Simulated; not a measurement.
# Pr2Ir4, a composed functional: a self-consistent calculation at fixed positions

Program: an electronic-structure code (development build), plane waves with its own PAW datasets. The cell is strained, with displaced atoms. It was generated, and needn't be a real material.

## Input

Lengths are in Å, energies in eV and positions fractional. Keys for the starting density, mixing and convergence are left out.

```yaml
crystal:
  lattice:
    - [-0.062189, 3.814717, 3.908124]
    - [3.804351, -0.033124, 3.879059]
    - [3.794816, 3.776116, -0.023588]
  atoms:
    - { symbol: Pr, position: [0.022403, 0.010997, 0.979025] }
    - { symbol: Pr, position: [0.243951, 0.239588, 0.256772] }
    - { symbol: Ir, position: [0.623497, 0.632354, 0.608665] }
    - { symbol: Ir, position: [0.132695, 0.618268, 0.619526] }
    - { symbol: Ir, position: [0.641278, 0.617649, 0.105171] }
    - { symbol: Ir, position: [0.635782, 0.132885, 0.632407] }
kpoints:
  mp_grid: { grid: [4, 4, 4], shift: [0.5, 0.0, 0.0] }
magnetization:
  spin_polarized: false
scf:
  occupations: { method: cold, width: 0.2598 }
hamiltonian:
  pseudopotentials: { kind: paw }
  xc: { exchange: r2scan, correlation: pbe }
basis:
  ecutwfc: 500
```

## Result

- Free energy: -61684.0286 eV per cell, -10280.6714 eV per atom (its zero depends on the PAW datasets)
- Energy extrapolated to zero smearing: -61683.9626 eV per cell
- Valence electrons: 94
- k-points at the start of the run: 32
- Spin: not polarised

Electrons near each atom are the smooth valence density's integral over a sphere (radii in Å: Pr 1.40, Ir 1.40). The spheres may overlap, only waves up to 11 Å⁻¹ are summed, and the values aren't ionic charges.

| Atom | Electrons |
|---|---|
| Pr 1 | 10.49 |
| Pr 2 | 10.49 |
| Ir 3 | 16.09 |
| Ir 4 | 16.07 |
| Ir 5 | 16.07 |
| Ir 6 | 16.08 |

Long-wave Fourier components of the smooth valence density, as the integral over the cell of the density times exp(-iG·r), in electrons:

| h k l | d, Å | Re | Im |
|---|---|---|---|
| 1 0 0 | 4.494 | -8.83 | 9.99 |
| 0 1 0 | 4.450 | -10.5 | 8.72 |
| 0 0 1 | 4.434 | -10.3 | 11.6 |
| 1 1 1 | 4.398 | -11.8 | -9.47 |
| 1 1 0 | 3.905 | 0.24 | -2.47 |
| 0 1 1 | 3.830 | 0.70 | 0.12 |
| 1 0 1 | 3.812 | -0.13 | 0.12 |
| 1 0 -1 | 2.753 | 9.53 | 0.89 |
| 2 1 1 | 2.729 | 9.00 | -3.46 |
| 1 -1 0 | 2.727 | 9.30 | -0.31 |
| 0 1 -1 | 2.726 | 9.13 | -0.97 |
| 1 2 1 | 2.716 | 9.31 | 3.33 |
| 1 1 2 | 2.677 | 9.08 | -4.17 |
| 2 1 0 | 2.359 | 13.8 | 12.7 |

This state isn't known to be the ground state. Spin polarisation was switched off, and a magnetic state may lie much lower.
